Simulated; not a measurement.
# SiLiGa, r2SCAN: a self-consistent calculation at fixed positions

Program: an electronic-structure code (development build), plane waves with its own PAW datasets. The cell is strained, with displaced atoms. It was generated, and needn't be a real material.

## Input

Lengths are in Å, energies in eV and positions fractional. Keys for the starting density, mixing and convergence are left out.

```yaml
crystal:
  lattice:
    - [0.010407, 3.02315, 2.88792]
    - [3.09523, -0.062736, 2.961062]
    - [3.092922, 3.093985, -0.060428]
  atoms:
    - { symbol: Si, position: [0.477211, 0.514965, 0.50996] }
    - { symbol: Li, position: [0.982764, 0.997447, 0.991585] }
    - { symbol: Ga, position: [0.275183, 0.212175, 0.219139] }
kpoints:
  mp_grid: { grid: [5, 5, 5], shift: [0.5, 0.0, 0.5] }
magnetization:
  spin_polarized: false
scf:
  occupations: { method: fermi_dirac }
  lower_state_search: "off"
hamiltonian:
  pseudopotentials: { kind: paw }
  xc: r2scan
basis:
  ecutwfc: 500
```

## Result

- Free energy: -4634.6479 eV per cell, -1544.8826 eV per atom (its zero depends on the PAW datasets)
- Energy extrapolated to zero smearing: -4634.6439 eV per cell
- Valence electrons: 20
- k-points at the start of the run: 63
- Spin: not polarised

Electrons near each atom are the smooth valence density's integral over a sphere (radii in Å: Si 1.40, Li 1.40, Ga 1.40). The spheres may overlap, only waves up to 11 Å⁻¹ are summed, and the values aren't ionic charges.

| Atom | Electrons |
|---|---|
| Si 1 | 3.13 |
| Li 2 | 2.70 |
| Ga 3 | 12.11 |

Long-wave Fourier components of the smooth valence density, as the integral over the cell of the density times exp(-iG·r), in electrons:

| h k l | d, Å | Re | Im |
|---|---|---|---|
| 0 1 0 | 3.567 | 2.69 | -9.49 |
| 0 0 1 | 3.563 | 2.27 | -9.55 |
| 1 1 1 | 3.468 | -2.20 | 9.77 |
| 1 0 0 | 3.452 | -1.06 | -9.61 |
| 0 1 1 | 3.089 | -5.43 | -3.90 |
| 1 0 1 | 3.088 | -6.28 | 0.07 |
| 1 1 0 | 2.953 | -6.24 | -0.44 |
| 1 1 2 | 2.187 | 8.26 | 3.69 |
| 0 1 -1 | 2.183 | 9.02 | 0.26 |
| 1 -1 0 | 2.181 | 8.47 | -2.68 |
| 1 2 1 | 2.139 | 7.91 | 3.85 |
| 1 0 -1 | 2.130 | 8.38 | -2.41 |
| 2 1 1 | 2.088 | 8.62 | 1.25 |
| 1 0 2 | 1.878 | 0.05 | 6.64 |

This state isn't known to be the ground state.
